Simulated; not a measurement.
# Sr2Ni2O4, LDA +U with spin-orbit coupling: a self-consistent calculation at fixed positions

Program: an electronic-structure code (development build), plane waves with its own PAW datasets. The cell matches entry 2002309 of the Crystallography Open Database, at 0.999 times its volume per atom.

## Input

Lengths are in Å, energies in eV and positions fractional. Keys for the starting density, mixing and convergence are left out.

```yaml
crystal:
  lattice:
    - [3.57978, 0.0, 0.0]
    - [1.78989, -8.178212, 0.0]
    - [0.0, 0.0, -3.913666]
  atoms:
    - { symbol: Sr, position: [0.331, 0.338, 0.75] }
    - { symbol: Sr, position: [0.669, 0.662, 0.25] }
    - { symbol: Ni, position: [0.061, 0.878, 0.75], spin: 2, spin_axis: [0.0, 0.0, -1.0] }
    - { symbol: Ni, position: [0.939, 0.122, 0.25], spin: 2, spin_axis: [0.0, 0.0, -1.0] }
    - { symbol: O, position: [0.945, 0.11, 0.75] }
    - { symbol: O, position: [0.055, 0.89, 0.25] }
    - { symbol: O, position: [0.181, 0.638, 0.75] }
    - { symbol: O, position: [0.819, 0.362, 0.25] }
kpoints:
  mp_grid: { grid: [5, 3, 5], shift: [0.5, 0.5, 0.0] }
magnetization:
  noncollinear: true
  spin_orbit: true
scf:
  occupations: { method: fermi_dirac }
hamiltonian:
  pseudopotentials: { kind: paw_fr }
  xc: lda
  hubbard:
    projectors: all-electron-ortho-atomic
    sites: [{ species: Ni, l: d, u_eff: 3.06 }]
basis:
  ecutwfc: 420
```

## Result

- Free energy: -20660.3290 eV per cell, -2582.5411 eV per atom (its zero depends on the PAW datasets)
- Energy extrapolated to zero smearing: -20660.3162 eV per cell
- Valence electrons: 80
- k-points at the start of the run: 75 (the crystal's symmetry wasn't imposed)
- Spin: spinor wavefunctions
- Total spin moment of the cell: about (0.0, 0.0, 0.0) μB

Electrons near each atom are the smooth valence density's integral over a sphere (radii in Å: Sr 1.40, Ni 1.38, O 0.95). The spheres may overlap, only waves up to 11 Å⁻¹ are summed, and the values aren't ionic charges. The spin moments are the program's own, under a smooth weight round each atom that overlaps its neighbours', so an atom can show some of a neighbour's spin and they needn't add up to the total.

| Atom | Electrons | Spin moment (x, y, z), μB |
|---|---|---|
| Sr 1 | 8.14 | 0.00, 0.00, 0.00 |
| Sr 2 | 8.14 | 0.00, 0.00, 0.00 |
| Ni 3 | 18.07 | 0.10, 0.00, 0.00 |
| Ni 4 | 18.07 | -0.10, 0.00, 0.00 |
| O 5 | 5.64 | -0.01, 0.00, 0.00 |
| O 6 | 5.64 | 0.01, 0.00, 0.00 |
| O 7 | 5.60 | 0.01, 0.00, 0.00 |
| O 8 | 5.60 | -0.01, 0.00, 0.00 |

Eigenvalues of the Hubbard occupation matrices (spin and orbital together):

- Ni 3 3d: 0.36 0.37 0.94 0.94 0.99 0.99 0.99 0.99 0.99 0.99
- Ni 4 3d: 0.36 0.37 0.94 0.94 0.99 0.99 0.99 0.99 0.99 0.99

Long-wave Fourier components of the smooth valence density, as its integral over the cell times exp(-iG·r), in electrons:

| h k l | d, Å | Re | Im |
|---|---|---|---|
| 0 1 0 | 8.178 | 16.9 | 0.00 |
| 0 2 0 | 4.089 | -4.28 | 0.00 |
| 0 1 1 | 3.530 | -12.0 | 0.00 |
| 0 1 -1 | 3.530 | 12.0 | 0.00 |
| 1 0 0 | 3.497 | 34.5 | 0.00 |
| 1 1 0 | 3.497 | 34.5 | 0.00 |
| 1 2 0 | 2.992 | 16.0 | 0.00 |
| 1 -1 0 | 2.992 | 16.0 | 0.00 |
| 0 2 1 | 2.827 | -17.0 | 0.00 |
| 0 2 -1 | 2.827 | 17.0 | 0.00 |
| 0 3 0 | 2.726 | -5.76 | 0.00 |
| 1 0 1 | 2.608 | 20.8 | 0.00 |
| 1 0 -1 | 2.608 | -20.8 | 0.00 |
| 1 1 1 | 2.608 | -20.8 | 0.00 |

This state isn't known to be the ground state.
